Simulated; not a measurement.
# Cd4C6Au2, PBE: a self-consistent calculation at fixed positions

Program: an electronic-structure code (development build), plane waves with its own PAW datasets. The cell is a known structure type with other elements put in, at an estimated volume. It was generated, and needn't be a real material.

## Input

Lengths are in Å, energies in eV and positions fractional. Keys for the starting density, mixing and convergence are left out.

```yaml
crystal:
  lattice:
    - [3.517594, 3.983164, 0.0]
    - [3.517594, -3.983164, 0.0]
    - [1.091841, 0.0, -6.321112]
  atoms:
    - { symbol: Cd, position: [0.141, 0.859, 0.0] }
    - { symbol: Cd, position: [0.859, 0.141, 0.5] }
    - { symbol: Cd, position: [0.645, 0.355, 0.931] }
    - { symbol: Cd, position: [0.355, 0.645, 0.431] }
    - { symbol: C, position: [0.19, 0.104, 0.676] }
    - { symbol: C, position: [0.104, 0.19, 0.176] }
    - { symbol: C, position: [0.032, 0.452, 0.96] }
    - { symbol: C, position: [0.452, 0.032, 0.46] }
    - { symbol: C, position: [0.432, 0.344, 0.239] }
    - { symbol: C, position: [0.344, 0.432, 0.739] }
    - { symbol: Au, position: [0.614, 0.866, 0.94] }
    - { symbol: Au, position: [0.866, 0.614, 0.44] }
kpoints:
  mp_grid: { grid: [4, 4, 3], shift: [0.5, 0.5, 0.0] }
magnetization:
  spin_polarized: false
scf:
  occupations: { method: fermi_dirac }
  lower_state_search: "off"
hamiltonian:
  pseudopotentials: { kind: paw }
  xc: pbe
total_charge: -2
basis:
  ecutwfc: 420
```

## Result

- Free energy: -60773.7017 eV per cell, -5064.4751 eV per atom (its zero depends on the PAW datasets)
- Energy extrapolated to zero smearing: -60773.6080 eV per cell
- Valence electrons: 144
- k-points at the start of the run: 16
- Spin: not polarised

Electrons near each atom are the smooth valence density's integral over a sphere (radii in Å: Cd 1.40, C 1.06, Au 1.40). The spheres may overlap, only waves up to 11 Å⁻¹ are summed, and the values aren't ionic charges.

| Atom | Electrons |
|---|---|
| Cd 1 | 19.16 |
| Cd 2 | 19.16 |
| Cd 3 | 19.31 |
| Cd 4 | 19.31 |
| C 5 | 3.48 |
| C 6 | 3.48 |
| C 7 | 3.53 |
| C 8 | 3.53 |
| C 9 | 3.52 |
| C 10 | 3.52 |
| Au 11 | 18.05 |
| Au 12 | 18.05 |

Long-wave Fourier components of the smooth valence density, as its integral over the cell times exp(-iG·r), in electrons:

| h k l | d, Å | Re | Im |
|---|---|---|---|
| 0 1 0 | 5.230 | -1.68 | 11.5 |
| 1 0 0 | 5.230 | -1.68 | 11.5 |
| 0 1 1 | 4.310 | 21.5 | 8.62 |
| 1 0 1 | 4.310 | -21.5 | -8.62 |
| 1 -1 0 | 3.983 | -9.66 | 0.00 |
| 0 1 -1 | 3.797 | 4.78 | -3.82 |
| 1 0 -1 | 3.797 | -4.78 | 3.82 |
| 1 1 0 | 3.466 | 26.8 | -3.69 |
| 1 -1 1 | 3.370 | 1.30 | -26.3 |
| 1 -1 -1 | 3.370 | -1.30 | -26.3 |
| 0 0 2 | 3.161 | 60.2 | 35.8 |
| 0 1 2 | 2.873 | -6.21 | 0.89 |
| 1 0 2 | 2.873 | -6.21 | 0.89 |
| 0 2 0 | 2.615 | -7.36 | 0.41 |

This state isn't known to be the ground state.
